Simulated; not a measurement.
# AgCrSe2, a composed functional: a self-consistent calculation at fixed positions

Program: an electronic-structure code (development build), plane waves with its own PAW datasets. The cell is strained, with displaced atoms. It was generated, and needn't be a real material.

## Input

Lengths are in Å, energies in eV and positions fractional. Keys for the starting density, mixing and convergence are left out.

```yaml
crystal:
  lattice:
    - [1.800939, 3.238144, -0.014315]
    - [-1.888036, 3.288429, -0.000798]
    - [-1.884966, 1.096141, 7.231589]
  atoms:
    - { symbol: Ag, position: [0.233246, 0.639169, 0.47832] }
    - { symbol: Cr, position: [0.977771, 0.070033, 0.004142], spin: 3.0 }
    - { symbol: Se, position: [0.300242, 0.422517, 0.791379] }
    - { symbol: Se, position: [0.763015, 0.533951, 0.225562] }
kpoints:
  mp_grid: { grid: [6, 6, 3], shift: [0, 0, 0] }
magnetization:
  spin_polarized: true
scf:
  occupations: { method: methfessel_paxton, width: 0.1812 }
hamiltonian:
  pseudopotentials: { kind: paw }
  xc:
    exchange: pbe
    correlation: pbe
    exx: { coeff: 0.129, omega: 0.115 }
basis:
  ecutwfc: 420
```

## Result

- Free energy: -21910.1227 eV per cell, -5477.5307 eV per atom (its zero depends on the PAW datasets)
- Energy extrapolated to zero smearing: -21910.1228 eV per cell
- Valence electrons: 65
- k-points at the start of the run: 56
- Spin: collinear
- Total spin moment of the cell: about 3.0 μB

Electrons near each atom are the smooth valence density's integral over a sphere (radii in Å: Ag 1.40, Cr 1.40, Se 1.40). The spheres may overlap, only waves up to 11 Å⁻¹ are summed, and the values aren't ionic charges. The spin moments are the program's own, from other spheres that don't overlap.

| Atom | Electrons | Spin moment, μB |
|---|---|---|
| Ag 1 | 18.13 | -0.03 |
| Cr 2 | 13.01 | 3.02 |
| Se 3 | 15.25 | -0.12 |
| Se 4 | 15.07 | -0.11 |

Long-wave Fourier components of the smooth valence density, as its integral over the cell times exp(-iG·r), in electrons:

| h k l | d, Å | Re | Im |
|---|---|---|---|
| 0 0 1 | 7.227 | 1.55 | -3.01 |
| 0 0 2 | 3.614 | 1.90 | 5.62 |
| 1 1 0 | 3.228 | 13.3 | 6.98 |
| 0 1 1 | 3.214 | 21.7 | -13.0 |
| 1 0 0 | 3.137 | 8.27 | -11.1 |
| 1 1 1 | 3.120 | -20.8 | -11.0 |
| 0 1 0 | 3.108 | -20.4 | 2.98 |
| 1 0 -1 | 3.053 | -12.0 | 17.5 |
| 1 1 -1 | 2.801 | 17.9 | -10.0 |
| 0 1 2 | 2.791 | 18.6 | 3.19 |
| 1 0 1 | 2.729 | 24.5 | 7.61 |
| 1 1 2 | 2.601 | 9.79 | 7.57 |
| 0 1 -1 | 2.595 | 3.49 | -14.9 |
| 1 0 -2 | 2.572 | 0.67 | -8.86 |

This state isn't known to be the ground state.
